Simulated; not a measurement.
# Ti6Ir2, a composed functional: a self-consistent calculation at fixed positions

Program: an electronic-structure code (development build), plane waves with its own PAW datasets. The cell is a known structure type with other elements put in, at an estimated volume. It was generated, and needn't be a real material.

## Input

Lengths are in Å, energies in eV and positions fractional. Keys for the starting density, mixing and convergence are left out.

```yaml
crystal:
  lattice:
    - [4.963906, 0.0, 0.0]
    - [0.0, 4.963906, 0.0]
    - [0.0, 0.0, 4.963906]
  atoms:
    - { symbol: Ti, position: [0.25, 0.0, 0.5] }
    - { symbol: Ti, position: [0.5, 0.75, 0.0] }
    - { symbol: Ti, position: [0.75, 0.0, 0.5] }
    - { symbol: Ti, position: [0.5, 0.25, 0.0] }
    - { symbol: Ti, position: [0.0, 0.5, 0.75] }
    - { symbol: Ti, position: [0.0, 0.5, 0.25] }
    - { symbol: Ir, position: [0.0, 0.0, 0.0] }
    - { symbol: Ir, position: [0.5, 0.5, 0.5] }
kpoints:
  mp_grid: { grid: [2, 2, 2], shift: [0, 0, 0] }
magnetization:
  spin_polarized: false
scf:
  occupations: { method: gaussian, width: 0.0365 }
hamiltonian:
  pseudopotentials: { kind: paw }
  xc: { preset: r2scan0, exx: 0.287 }
basis:
  ecutwfc: 500
```

## Result

The hybrid ran on the mesh above. Its free energy and density were then corrected to a 4×4×4 mesh, by adding the change that an r2SCAN run showed between the two meshes.

- Free energy: -38909.1248 eV per cell, -4863.6406 eV per atom (its zero depends on the PAW datasets)
- Valence electrons: 106
- k-points at the start of the run: 4
- Spin: not polarised

Electrons near each atom are the smooth valence density's integral over a sphere (radii in Å: Ti 1.40, Ir 1.40). The spheres may overlap, only waves up to 11 Å⁻¹ are summed, and the values aren't ionic charges.

| Atom | Electrons |
|---|---|
| Ti 1 | 11.13 |
| Ti 2 | 11.13 |
| Ti 3 | 11.13 |
| Ti 4 | 11.13 |
| Ti 5 | 11.13 |
| Ti 6 | 11.13 |
| Ir 7 | 16.21 |
| Ir 8 | 16.21 |

Long-wave Fourier components of the smooth valence density, as its integral over the cell times exp(-iG·r), in electrons:

| h k l | d, Å | Re | Im |
|---|---|---|---|
| 0 1 1 | 3.510 | 6.58 | 0.00 |
| 0 1 -1 | 3.510 | 6.58 | 0.00 |
| 1 0 1 | 3.510 | 6.58 | 0.00 |
| 1 0 -1 | 3.510 | 6.58 | 0.00 |
| 1 1 0 | 3.510 | 6.58 | 0.00 |
| 1 -1 0 | 3.510 | 6.58 | 0.00 |
| 0 0 2 | 2.482 | 28.2 | 0.00 |
| 0 2 0 | 2.482 | 28.2 | 0.00 |
| 2 0 0 | 2.482 | 28.2 | 0.00 |
| 0 1 2 | 2.220 | 21.5 | 0.00 |
| 0 1 -2 | 2.220 | 21.5 | 0.00 |
| 0 2 1 | 2.220 | -21.5 | 0.00 |
| 0 2 -1 | 2.220 | -21.5 | 0.00 |
| 1 0 2 | 2.220 | -21.5 | 0.00 |

This state isn't known to be the ground state.
